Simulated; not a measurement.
# Br2N2Hf2, PBE: a self-consistent calculation at fixed positions

Program: an electronic-structure code (development build), plane waves with its own PAW datasets. The cell matches entry 1532008 of the Crystallography Open Database, at 1.046 times its volume per atom.

## Input

Lengths are in Å, energies in eV and positions fractional. Keys for the starting density, mixing and convergence are left out.

```yaml
crystal:
  lattice:
    - [4.179134, 0.0, 0.0]
    - [0.0, 3.61508, 0.0]
    - [0.0, 0.0, 8.775522]
  atoms:
    - { symbol: Br, position: [0.25, 0.25, 0.3393] }
    - { symbol: Br, position: [0.75, 0.75, 0.6607] }
    - { symbol: "N", position: [0.25, 0.25, 0.959] }
    - { symbol: "N", position: [0.75, 0.75, 0.041] }
    - { symbol: Hf, position: [0.25, 0.75, 0.1] }
    - { symbol: Hf, position: [0.75, 0.25, 0.9] }
kpoints:
  mp_grid: { grid: [4, 5, 2], shift: [0.0, 0.0, 0.0] }
magnetization:
  spin_polarized: false
scf:
  occupations: { method: fermi_dirac }
  lower_state_search: "off"
hamiltonian:
  pseudopotentials: { kind: paw }
  xc: pbe
basis:
  ecutwfc: 420
```

## Result

- Free energy: -37786.9296 eV per cell, -6297.8216 eV per atom (its zero depends on the PAW datasets)
- Energy extrapolated to zero smearing: -37786.9296 eV per cell
- Valence electrons: 76
- k-points at the start of the run: 18
- Spin: not polarised

Electrons near each atom are the smooth valence density's integral over a sphere (radii in Å: Br 1.40, N 1.02, Hf 1.40). The spheres may overlap, only waves up to 11 Å⁻¹ are summed, and the values aren't ionic charges.

| Atom | Electrons |
|---|---|
| Br 1 | 6.11 |
| Br 2 | 6.11 |
| N 3 | 5.01 |
| N 4 | 5.01 |
| Hf 5 | 24.12 |
| Hf 6 | 24.12 |

Long-wave Fourier components of the smooth valence density, as its integral over the cell times exp(-iG·r), in electrons:

| h k l | d, Å | Re | Im |
|---|---|---|---|
| 0 0 1 | 8.775 | 42.1 | 0.00 |
| 0 0 2 | 4.388 | 16.4 | 0.00 |
| 1 0 1 | 3.773 | -27.7 | 0.00 |
| 1 0 -1 | 3.773 | 27.7 | 0.00 |
| 0 1 1 | 3.343 | 17.7 | 0.00 |
| 0 1 -1 | 3.343 | -17.7 | 0.00 |
| 1 0 2 | 3.026 | -24.5 | 0.00 |
| 1 0 -2 | 3.026 | 24.5 | 0.00 |
| 0 1 2 | 2.790 | 39.1 | 0.00 |
| 0 1 -2 | 2.790 | -39.1 | 0.00 |
| 1 1 0 | 2.734 | 21.3 | 0.00 |
| 1 -1 0 | 2.734 | -21.3 | 0.00 |
| 1 1 1 | 2.610 | 21.6 | 0.00 |
| 1 1 -1 | 2.610 | 21.6 | 0.00 |

This state isn't known to be the ground state.
